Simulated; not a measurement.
# Cu2Si2O6, revPBE: a self-consistent calculation at fixed positions

Program: an electronic-structure code (development build), plane waves with its own PAW datasets. The cell is a known structure type with other elements put in, at an estimated volume. It was generated, and needn't be a real material.

## Input

Lengths are in Å, energies in eV and positions fractional. Keys for the starting density, mixing and convergence are left out.

```yaml
crystal:
  lattice:
    - [4.80740115, 0.0, 0.0]
    - [-2.40370058, 4.16333893, 0.0]
    - [-2.40370058, 1.38777931, 4.74752916]
  atoms:
    - { symbol: Cu, position: [0.0, 0.0, 0.0] }
    - { symbol: Cu, position: [0.5, 0.5, 0.5] }
    - { symbol: Si, position: [0.25, 0.75, 0.75] }
    - { symbol: Si, position: [0.75, 0.25, 0.25] }
    - { symbol: O, position: [0.53, 0.75, 0.75] }
    - { symbol: O, position: [0.25, 0.03, 0.75] }
    - { symbol: O, position: [0.97, 0.47, 0.75] }
    - { symbol: O, position: [0.47, 0.25, 0.25] }
    - { symbol: O, position: [0.75, 0.97, 0.25] }
    - { symbol: O, position: [0.03, 0.53, 0.25] }
kpoints:
  mp_grid: { grid: [5, 5, 4], shift: [0.0, 0.0, 0.0] }
magnetization:
  spin_polarized: false
scf:
  occupations: { method: fermi_dirac, width: 0.1039 }
  lower_state_search: "off"
hamiltonian:
  pseudopotentials: { kind: paw }
  xc: revpbe
basis:
  ecutwfc: 420
```

## Result

- Free energy: -17932.7012 eV per cell, -1793.2701 eV per atom (its zero depends on the PAW datasets)
- Energy extrapolated to zero smearing: -17932.5659 eV per cell
- Valence electrons: 82
- k-points at the start of the run: 33
- Spin: not polarised

Electrons near each atom are the smooth valence density's integral over a sphere (radii in Å: Cu 1.40, Si 1.40, O 0.95). The spheres may overlap, only waves up to 11 Å⁻¹ are summed, and the values aren't ionic charges.

| Atom | Electrons |
|---|---|
| Cu 1 | 18.58 |
| Cu 2 | 18.58 |
| Si 3 | 10.97 |
| Si 4 | 10.97 |
| O 5 | 6.09 |
| O 6 | 6.09 |
| O 7 | 6.09 |
| O 8 | 6.09 |
| O 9 | 6.09 |
| O 10 | 6.09 |

Long-wave Fourier components of the smooth valence density, as its integral over the cell times exp(-iG·r), in electrons:

| h k l | d, Å | Re | Im |
|---|---|---|---|
| 0 1 1 | 3.594 | 21.7 | 0.00 |
| 1 0 -1 | 3.594 | 21.7 | 0.00 |
| 1 -1 0 | 3.594 | 21.7 | 0.00 |
| 0 1 -1 | 2.706 | 34.5 | 0.00 |
| 1 0 1 | 2.706 | 34.5 | 0.00 |
| 1 -1 -2 | 2.706 | 34.5 | 0.00 |
| 1 1 0 | 2.404 | 16.6 | 0.00 |
| 1 -2 -1 | 2.404 | 16.6 | 0.00 |
| 2 -1 -1 | 2.404 | 16.6 | 0.00 |
| 0 0 2 | 2.374 | 1.55 | 0.00 |
| 1 1 1 | 2.144 | 15.8 | 0.00 |
| 1 1 -1 | 2.144 | -15.8 | 0.00 |
| 1 -2 0 | 2.144 | 15.8 | 0.00 |
| 1 -2 -2 | 2.144 | -15.8 | 0.00 |

This state isn't known to be the ground state.
